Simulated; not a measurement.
# SnCsCl3, a composed functional: a self-consistent calculation at fixed positions

Program: an electronic-structure code (development build), plane waves with its own PAW datasets. The cell is strained, with displaced atoms. It was generated, and needn't be a real material.

## Input

Lengths are in Å, energies in eV and positions fractional. Keys for the starting density, mixing and convergence are left out.

```yaml
crystal:
  lattice:
    - [5.385812, -0.069215, -0.119348]
    - [-0.069215, 5.488045, -0.109393]
    - [-0.119348, -0.109393, 5.395518]
  atoms:
    - { symbol: Sn, position: [0.489158, 0.509448, 0.508365] }
    - { symbol: Cs, position: [0.039539, 0.996307, 0.990582] }
    - { symbol: Cl, position: [0.492297, 0.497064, 0.00665] }
    - { symbol: Cl, position: [0.999627, 0.47867, 0.511122] }
    - { symbol: Cl, position: [0.477422, 0.018829, 0.530865] }
kpoints:
  mp_grid: { grid: [2, 2, 2], shift: [0, 0, 0] }
magnetization:
  spin_polarized: false
scf:
  occupations: { method: fermi_dirac }
hamiltonian:
  pseudopotentials: { kind: paw }
  xc: { exchange: pbesol, correlation: pbesol, exx: { coeff: 0.33 } }
basis:
  ecutwfc: 420
```

## Result

The hybrid ran on the mesh above. Its free energy and density were then corrected to a 4×4×4 mesh, by adding the change that a PBEsol run showed between the two meshes.

- Free energy: -14818.9447 eV per cell, -2963.7889 eV per atom (its zero depends on the PAW datasets)
- Valence electrons: 44
- k-points at the start of the run: 8
- Spin: not polarised

Electrons near each atom are the smooth valence density's integral over a sphere (radii in Å: Sn 1.40, Cs 1.40, Cl 1.28). The spheres may overlap, only waves up to 11 Å⁻¹ are summed, and the values aren't ionic charges.

| Atom | Electrons |
|---|---|
| Sn 1 | 12.04 |
| Cs 2 | 6.67 |
| Cl 3 | 6.24 |
| Cl 4 | 6.25 |
| Cl 5 | 6.24 |

Long-wave Fourier components of the smooth valence density, as the integral over the cell of the density times exp(-iG·r), in electrons:

| h k l | d, Å | Re | Im |
|---|---|---|---|
| 0 1 0 | 5.483 | -11.0 | -0.75 |
| 0 0 1 | 5.388 | -10.8 | 2.23 |
| 1 0 0 | 5.380 | -11.1 | -3.34 |
| 0 1 -1 | 3.925 | 9.42 | 0.06 |
| 1 0 -1 | 3.896 | 8.94 | 0.57 |
| 1 -1 0 | 3.893 | 9.40 | -0.43 |
| 1 1 0 | 3.790 | 9.19 | -1.36 |
| 0 1 1 | 3.767 | 9.37 | 1.10 |
| 1 0 1 | 3.724 | 9.08 | -0.62 |
| 1 1 -1 | 3.192 | 6.09 | 0.60 |
| 1 -1 -1 | 3.161 | 5.80 | -0.88 |
| 1 -1 1 | 3.150 | 6.06 | -1.88 |
| 1 1 1 | 3.016 | 5.43 | -0.40 |
| 0 2 0 | 2.742 | 18.9 | -0.64 |

This state isn't known to be the ground state.
